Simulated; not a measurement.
# Os2Tl4, r2SCAN: a self-consistent calculation at fixed positions

Program: an electronic-structure code (development build), plane waves with its own PAW datasets. The cell is a known structure type with other elements put in, at an estimated volume. It was generated, and needn't be a real material.

## Input

Lengths are in Å, energies in eV and positions fractional. Keys for the starting density, mixing and convergence are left out.

```yaml
crystal:
  lattice:
    - [0.0, 5.414738, 0.0]
    - [0.0, -2.707369, 4.996067]
    - [4.707624, 2.707369, 0.0]
  atoms:
    - { symbol: Os, position: [0.0, 0.0, 0.0] }
    - { symbol: Os, position: [0.25, 0.5, 0.5] }
    - { symbol: Tl, position: [0.67, 0.0, 0.66] }
    - { symbol: Tl, position: [0.33, 0.0, 0.34] }
    - { symbol: Tl, position: [0.58, 0.5, 0.84] }
    - { symbol: Tl, position: [0.92, 0.5, 0.16] }
kpoints:
  mp_grid: { grid: [4, 4, 4], shift: [0.0, 0.0, 0.5] }
magnetization:
  spin_polarized: false
scf:
  occupations: { method: gaussian, width: 0.0646 }
  lower_state_search: "off"
hamiltonian:
  pseudopotentials: { kind: paw }
  xc: r2scan
basis:
  ecutwfc: 500
```

## Result

- Free energy: -68623.4120 eV per cell, -11437.2353 eV per atom (its zero depends on the PAW datasets)
- Energy extrapolated to zero smearing: -68623.4112 eV per cell
- Valence electrons: 84
- k-points at the start of the run: 15
- Spin: not polarised

Electrons near each atom are the smooth valence density's integral over a sphere (radii in Å: Os 1.40, Tl 1.40). The spheres may overlap, only waves up to 11 Å⁻¹ are summed, and the values aren't ionic charges.

| Atom | Electrons |
|---|---|
| Os 1 | 14.50 |
| Os 2 | 14.50 |
| Tl 3 | 11.38 |
| Tl 4 | 11.38 |
| Tl 5 | 11.38 |
| Tl 6 | 11.38 |

Long-wave Fourier components of the smooth valence density, as its integral over the cell times exp(-iG·r), in electrons:

| h k l | d, Å | Re | Im |
|---|---|---|---|
| 1 0 0 | 4.248 | 3.06 | -3.06 |
| 1 0 1 | 4.248 | 3.06 | 3.06 |
| 1 -1 0 | 4.248 | 3.06 | 3.06 |
| 1 -1 1 | 4.248 | 3.06 | -3.06 |
| 0 1 1 | 3.426 | 3.76 | 0.00 |
| 0 1 -1 | 3.426 | 3.76 | 0.00 |
| 1 1 0 | 2.716 | 2.18 | 2.18 |
| 1 1 1 | 2.716 | 2.18 | -2.18 |
| 1 -2 0 | 2.716 | 2.18 | -2.18 |
| 1 -2 1 | 2.716 | 2.18 | 2.18 |
| 1 0 2 | 2.620 | 19.5 | -19.5 |
| 1 0 -1 | 2.620 | 19.5 | 19.5 |
| 1 -1 2 | 2.620 | 19.5 | 19.5 |
| 1 -1 -1 | 2.620 | 19.5 | -19.5 |

This state isn't known to be the ground state.
